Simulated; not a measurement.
# Te4Au2Cl2, r2SCAN: a self-consistent calculation at fixed positions

Program: an electronic-structure code (development build), plane waves with its own PAW datasets. The cell is a slab in vacuum. It was generated, and needn't be a real material.

## Input

Lengths are in Å, energies in eV and positions fractional. Keys for the starting density, mixing and convergence are left out.

```yaml
crystal:
  lattice:
    - [6.338219, 0.0, 0.0]
    - [0.027012, 8.665726, 0.0]
    - [0.0, 0.0, 20.65630211]
  atoms:
    - { symbol: Te, position: [0.856915, 0.956976, 0.50047143] }
    - { symbol: Te, position: [0.279848, 0.445843, 0.45777049] }
    - { symbol: Te, position: [0.26905, 0.061204, 0.45705422] }
    - { symbol: Te, position: [0.870484, 0.564144, 0.50194693] }
    - { symbol: Au, position: [0.988637, 0.762781, 0.58850331] }
    - { symbol: Au, position: [0.300686, 0.266944, 0.55986715] }
    - { symbol: Cl, position: [0.447266, 0.756778, 0.54607584] }
    - { symbol: Cl, position: [0.690725, 0.239828, 0.41149669] }
kpoints:
  mp_grid: { grid: [3, 2, 1], shift: [0.5, 0.5, 0.0] }
magnetization:
  spin_polarized: false
scf:
  occupations: { method: fermi_dirac }
  lower_state_search: "off"
hamiltonian:
  pseudopotentials: { kind: paw }
  xc: r2scan
efield:
  axis: 3
  dipole_correction: true
basis:
  ecutwfc: 500
```

## Result

- Free energy: -56470.4386 eV per cell, -7058.8048 eV per atom (its zero depends on the PAW datasets)
- Energy extrapolated to zero smearing: -56470.3715 eV per cell
- Valence electrons: 116
- k-points at the start of the run: 3
- Spin: not polarised

Electrons near each atom are the smooth valence density's integral over a sphere (radii in Å: Te 1.40, Au 1.40, Cl 1.28). The spheres may overlap, only waves up to 11 Å⁻¹ are summed, and the values aren't ionic charges.

| Atom | Electrons |
|---|---|
| Te 1 | 13.91 |
| Te 2 | 13.89 |
| Te 3 | 13.86 |
| Te 4 | 13.92 |
| Au 5 | 17.77 |
| Au 6 | 17.72 |
| Cl 7 | 6.13 |
| Cl 8 | 6.10 |

Long-wave Fourier components of the smooth valence density, as its integral over the cell times exp(-iG·r), in electrons:

| h k l | d, Å | Re | Im |
|---|---|---|---|
| 0 0 1 | 20.656 | -108 | 6.95 |
| 0 0 2 | 10.328 | 86.1 | -11.4 |
| 0 1 0 | 8.666 | 0.65 | -0.71 |
| 0 1 1 | 7.991 | -11.5 | 0.79 |
| 0 1 -1 | 7.991 | 10.5 | 1.25 |
| 0 0 3 | 6.885 | -57.0 | 11.7 |
| 0 1 2 | 6.638 | 18.0 | -1.20 |
| 0 1 -2 | 6.638 | -17.9 | -2.15 |
| 1 0 0 | 6.338 | 17.3 | -17.3 |
| 1 0 1 | 6.059 | -14.3 | 23.6 |
| 1 0 -1 | 6.059 | -17.2 | 8.54 |
| 1 0 2 | 5.402 | 9.99 | -24.5 |
| 1 0 -2 | 5.402 | 13.5 | -0.37 |
| 0 1 3 | 5.391 | -18.2 | 1.19 |

This state isn't known to be the ground state.
